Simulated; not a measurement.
# Al2Ce6, r2SCAN: a self-consistent calculation at fixed positions

Program: an electronic-structure code (development build), plane waves with its own PAW datasets. The cell matches entry 1540060 of the Crystallography Open Database, at 0.992 times its volume per atom.

## Input

Lengths are in Å, energies in eV and positions fractional. Keys for the starting density, mixing and convergence are left out.

```yaml
crystal:
  lattice:
    - [7.02493762, 0.0, 0.0]
    - [-3.51246881, 6.08377751, 0.0]
    - [0.0, 0.0, 5.43702044]
  atoms:
    - { symbol: Al, position: [0.3333, 0.6667, 0.25] }
    - { symbol: Al, position: [0.6666, 0.3333, 0.75] }
    - { symbol: Ce, position: [0.8238, 0.6476, 0.25], spin: 1.0 }
    - { symbol: Ce, position: [0.1762, 0.8238, 0.75], spin: 1.0 }
    - { symbol: Ce, position: [0.3524, 0.1762, 0.25], spin: 1.0 }
    - { symbol: Ce, position: [0.1762, 0.3524, 0.75], spin: 1.0 }
    - { symbol: Ce, position: [0.8238, 0.1762, 0.25], spin: 1.0 }
    - { symbol: Ce, position: [0.6476, 0.8238, 0.75], spin: 1.0 }
kpoints:
  mp_grid: { grid: [3, 3, 4], shift: [0.0, 0.0, 0.0] }
magnetization:
  spin_polarized: true
scf:
  occupations: { method: fermi_dirac }
hamiltonian:
  pseudopotentials: { kind: paw }
  xc: r2scan
basis:
  ecutwfc: 500
```

## Result

- Free energy: -40620.7403 eV per cell, -5077.5925 eV per atom (its zero depends on the PAW datasets)
- Energy extrapolated to zero smearing: -40620.4747 eV per cell
- Valence electrons: 78
- k-points at the start of the run: 19 (the crystal's symmetry wasn't imposed)
- Spin: collinear
- Total spin moment of the cell: about 8.3 μB

Electrons near each atom are the smooth valence density's integral over a sphere (radii in Å: Al 1.40, Ce 1.40). The spheres may overlap, only waves up to 11 Å⁻¹ are summed, and the values aren't ionic charges. The spin moments are the program's own, from other spheres that don't overlap.

| Atom | Electrons | Spin moment, μB |
|---|---|---|
| Al 1 | 1.94 | -0.09 |
| Al 2 | 1.94 | -0.09 |
| Ce 3 | 9.41 | 1.16 |
| Ce 4 | 9.42 | 1.19 |
| Ce 5 | 9.42 | 1.19 |
| Ce 6 | 9.41 | 1.16 |
| Ce 7 | 9.41 | 1.14 |
| Ce 8 | 9.41 | 1.14 |

Long-wave Fourier components of the smooth valence density, as its integral over the cell times exp(-iG·r), in electrons:

| h k l | d, Å | Re | Im |
|---|---|---|---|
| 0 1 0 | 6.084 | 3.30 | 0.00 |
| 1 0 0 | 6.084 | 3.30 | -0.01 |
| 1 -1 0 | 6.084 | 3.30 | -0.01 |
| 0 1 1 | 4.054 | -11.3 | -0.01 |
| 0 1 -1 | 4.054 | 11.3 | -0.01 |
| 1 0 1 | 4.054 | 11.3 | -0.01 |
| 1 0 -1 | 4.054 | -11.3 | -0.01 |
| 1 -1 1 | 4.054 | -11.3 | 0.01 |
| 1 -1 -1 | 4.054 | 11.3 | 0.01 |
| 1 1 0 | 3.513 | -9.19 | -0.01 |
| 1 -2 0 | 3.513 | -9.19 | -0.01 |
| 2 -1 0 | 3.513 | -9.21 | -0.02 |
| 0 2 0 | 3.042 | -14.1 | 0.00 |
| 2 0 0 | 3.042 | -14.1 | 0.00 |

This state isn't known to be the ground state. An open f shell has many self-consistent states, and a run often ends in a higher one.
